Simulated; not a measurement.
# MnI, a composed functional +U: a self-consistent calculation at fixed positions

Program: an electronic-structure code (development build), plane waves with its own PAW datasets. The cell is a known structure type with other elements put in, then strained and with its atoms displaced. It was generated, and needn't be a real material.

## Input

Lengths are in Å, energies in eV and positions fractional. Keys for the starting density, mixing and convergence are left out.

```yaml
crystal:
  lattice:
    - [0.001098, 3.22892, 3.22372]
    - [3.232873, 0.002627, 3.222192]
    - [3.234877, 3.229395, 0.000623]
  atoms:
    - { symbol: Mn, position: [0.992379, 0.002532, 0.994582], spin: -3.75 }
    - { symbol: I, position: [0.528464, 0.50058, 0.501387] }
kpoints:
  mp_grid: { grid: [5, 5, 5], shift: [0.5, 0.5, 0.5] }
magnetization:
  spin_polarized: true
scf:
  occupations: { method: fermi_dirac }
  lower_state_search: "off"
hamiltonian:
  pseudopotentials: { kind: paw }
  xc:
    exchange: { pbe: { weight: 1.0, kappa: 1.09, mu: 0.2396 } }
    correlation: { pbe: 1.0 }
  hubbard:
    projectors: all-electron-ortho-atomic
    sites: [{ species: Mn, l: d, u_eff: 4.33 }]
basis:
  ecutwfc: 420
```

## Result

- Free energy: -11443.6976 eV per cell, -5721.8488 eV per atom (its zero depends on the PAW datasets)
- Valence electrons: 32
- Spin: collinear
- Total spin moment of the cell: about -5.6 μB

Electrons near each atom are the smooth valence density's integral over a sphere (radii in Å: Mn 1.40, I 1.40). The spheres may overlap, only waves up to 11 Å⁻¹ are summed, and the values aren't ionic charges. The spin moments are the program's own, from other spheres that don't overlap.

| Atom | Electrons | Spin moment, μB |
|---|---|---|
| Mn 1 | 13.56 | -5.06 |
| I 2 | 15.11 | -0.11 |

Eigenvalues of the Hubbard occupation matrices (spin up; spin down):

- Mn 1 3d: 0.01 0.01 0.01 0.04 0.04; 1.00 1.00 1.00 1.00 1.00

Long-wave Fourier components of the smooth valence density, as its integral over the cell times exp(-iG·r), in electrons:

| h k l | d, Å | Re | Im |
|---|---|---|---|
| 1 1 1 | 3.729 | -0.29 | 3.01 |
| 0 0 1 | 3.728 | -0.49 | 0.49 |
| 1 0 0 | 3.727 | -0.30 | 2.66 |
| 0 1 0 | 3.725 | -0.48 | -0.14 |
| 0 1 1 | 3.233 | 21.4 | 0.06 |
| 1 0 1 | 3.228 | 21.2 | -1.15 |
| 1 1 0 | 3.223 | 21.2 | -1.62 |
| 1 1 2 | 2.285 | 15.9 | -0.67 |
| 1 -1 0 | 2.283 | 16.0 | -0.79 |
| 1 0 -1 | 2.283 | 16.0 | -1.17 |
| 1 2 1 | 2.282 | 16.0 | -1.05 |
| 2 1 1 | 2.281 | 15.5 | -1.79 |
| 0 1 -1 | 2.280 | 16.1 | -0.39 |
| 0 1 2 | 1.949 | 1.13 | 0.52 |

This state isn't known to be the ground state.
